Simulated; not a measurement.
# Na2Al2Y, r2SCAN: a self-consistent calculation at fixed positions

Program: an electronic-structure code (development build), plane waves with its own PAW datasets. The cell is a known structure type with other elements put in, at an estimated volume, with no exact symmetry. It was generated, and needn't be a real material.

## Input

Lengths are in Å, energies in eV and positions fractional. Keys for the starting density, mixing and convergence are left out.

```yaml
crystal:
  lattice:
    - [4.54642759, 0.05894843, 0.05750395]
    - [-2.22216214, 3.84947882, -0.07274024]
    - [0.09021054, -0.0796825, 6.92599887]
  atoms:
    - { symbol: Na, position: [0.332191, 0.679064, 0.257027] }
    - { symbol: Na, position: [0.649061, 0.334652, 0.73147] }
    - { symbol: Al, position: [0.34523, 0.661241, 0.647297] }
    - { symbol: Al, position: [0.66365, 0.325645, 0.352839] }
    - { symbol: "Y", position: [0.995322, 0.000813, 0.006059] }
kpoints:
  mp_grid: { grid: [5, 5, 3], shift: [0.5, 0.5, 0.0] }
magnetization:
  spin_polarized: false
scf:
  occupations: { method: fermi_dirac, width: 0.0191 }
  lower_state_search: "off"
hamiltonian:
  pseudopotentials: { kind: paw }
  xc: r2scan
basis:
  ecutwfc: 500
```

## Result

- Free energy: -7913.6351 eV per cell, -1582.7270 eV per atom (its zero depends on the PAW datasets)
- Energy extrapolated to zero smearing: -7913.6313 eV per cell
- Valence electrons: 35
- k-points at the start of the run: 38
- Spin: not polarised

Electrons near each atom are the smooth valence density's integral over a sphere (radii in Å: Na 1.40, Al 1.40, Y 1.40). The spheres may overlap, only waves up to 11 Å⁻¹ are summed, and the values aren't ionic charges.

| Atom | Electrons |
|---|---|
| Na 1 | 8.62 |
| Na 2 | 8.63 |
| Al 3 | 1.85 |
| Al 4 | 1.86 |
| Y 5 | 8.72 |

Long-wave Fourier components of the smooth valence density, as its integral over the cell times exp(-iG·r), in electrons:

| h k l | d, Å | Re | Im |
|---|---|---|---|
| 0 0 1 | 6.923 | 5.11 | -0.40 |
| 1 0 0 | 3.967 | -2.49 | -0.22 |
| 0 1 0 | 3.877 | -1.30 | 0.20 |
| 1 -1 0 | 3.876 | -1.46 | -0.41 |
| 0 0 2 | 3.462 | -8.20 | -1.45 |
| 1 0 1 | 3.458 | -3.55 | -1.15 |
| 1 -1 1 | 3.432 | 17.7 | 1.78 |
| 1 0 -1 | 3.426 | 17.5 | 0.70 |
| 0 1 -1 | 3.417 | -4.34 | 1.19 |
| 0 1 1 | 3.350 | 17.7 | -0.37 |
| 1 -1 -1 | 3.334 | -4.41 | -0.45 |
| 1 -1 2 | 2.626 | 8.88 | 0.50 |
| 1 0 2 | 2.622 | 12.6 | 0.88 |
| 0 1 -2 | 2.613 | 11.8 | -0.55 |

This state isn't known to be the ground state.
